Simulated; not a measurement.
# PtCoF6, r2SCAN +U: a self-consistent calculation at fixed positions

Program: an electronic-structure code (development build), plane waves with its own PAW datasets. The cell is strained, with displaced atoms. It was generated, and needn't be a real material.

## Input

Lengths are in Å, energies in eV and positions fractional. Keys for the starting density, mixing and convergence are left out.

```yaml
crystal:
  lattice:
    - [4.962742, -0.002145, -0.041957]
    - [-2.483229, 4.31234, 0.011514]
    - [-0.03739, -2.884237, 4.575395]
  atoms:
    - { symbol: Pt, position: [0.00591, 0.04239, 0.012946] }
    - { symbol: Co, position: [0.459418, 0.938655, 0.53416] }
    - { symbol: F, position: [0.267111, 0.917662, 0.734979] }
    - { symbol: F, position: [0.894273, 0.132727, 0.754889] }
    - { symbol: F, position: [0.694088, 0.523931, 0.78279] }
    - { symbol: F, position: [0.750797, 0.119899, 0.270681] }
    - { symbol: F, position: [0.184651, 0.876036, 0.268827] }
    - { symbol: F, position: [0.320608, 0.44096, 0.218721] }
kpoints:
  mp_grid: { grid: [5, 5, 4], shift: [0.0, 0.0, 0.0] }
magnetization:
  spin_polarized: true
scf:
  occupations: { method: fermi_dirac }
hamiltonian:
  pseudopotentials: { kind: paw }
  xc: r2scan
  hubbard:
    projectors: all-electron-ortho-atomic
    sites: [{ species: Co, l: d, u_eff: 6.12 }]
basis:
  ecutwfc: 500
```

## Result

- Free energy: -22514.5999 eV per cell, -2814.3250 eV per atom (its zero depends on the PAW datasets)
- Energy extrapolated to zero smearing: -22514.5988 eV per cell
- Valence electrons: 77
- k-points at the start of the run: 51
- Spin: collinear
- Total spin moment of the cell: about 3.0 μB

Electrons near each atom are the smooth valence density's integral over a sphere (radii in Å: Pt 1.40, Co 1.39, F 0.96). The spheres may overlap, only waves up to 11 Å⁻¹ are summed, and the values aren't ionic charges. The spin moments are the program's own, from other spheres that don't overlap.

| Atom | Electrons | Spin moment, μB |
|---|---|---|
| Pt 1 | 18.76 | 0.05 |
| Co 2 | 18.97 | 2.11 |
| F 3 | 7.16 | 0.04 |
| F 4 | 6.85 | 0.03 |
| F 5 | 6.81 | 0.01 |
| F 6 | 6.73 | 0.03 |
| F 7 | 6.78 | 0.02 |
| F 8 | 7.25 | 0.03 |

Eigenvalues of the Hubbard occupation matrices (spin up; spin down):

- Co 2 3d: 0.93 0.99 0.99 0.99 1.00; 0.07 0.07 0.15 0.98 0.99

Long-wave Fourier components of the smooth valence density, as the integral over the cell of the density times exp(-iG·r), in electrons:

| h k l | d, Å | Re | Im |
|---|---|---|---|
| 0 0 1 | 4.569 | 0.30 | 2.01 |
| 1 -1 0 | 4.120 | -3.21 | 3.37 |
| 0 1 -1 | 4.118 | -1.06 | -11.1 |
| 1 0 0 | 4.082 | 1.49 | -5.52 |
| 1 0 -1 | 3.670 | 31.3 | 5.21 |
| 0 1 0 | 3.642 | 30.4 | -0.70 |
| 1 -1 1 | 3.624 | 33.9 | -0.51 |
| 1 -1 -1 | 2.697 | 17.1 | 2.90 |
| 0 1 -2 | 2.688 | 12.0 | 8.77 |
| 1 0 1 | 2.658 | 13.2 | 1.80 |
| 1 -2 1 | 2.488 | 7.58 | -0.04 |
| 1 1 -1 | 2.486 | -1.20 | 7.21 |
| 2 -1 0 | 2.481 | 9.67 | 5.97 |
| 1 0 -2 | 2.329 | 2.65 | -5.50 |

This state isn't known to be the ground state.
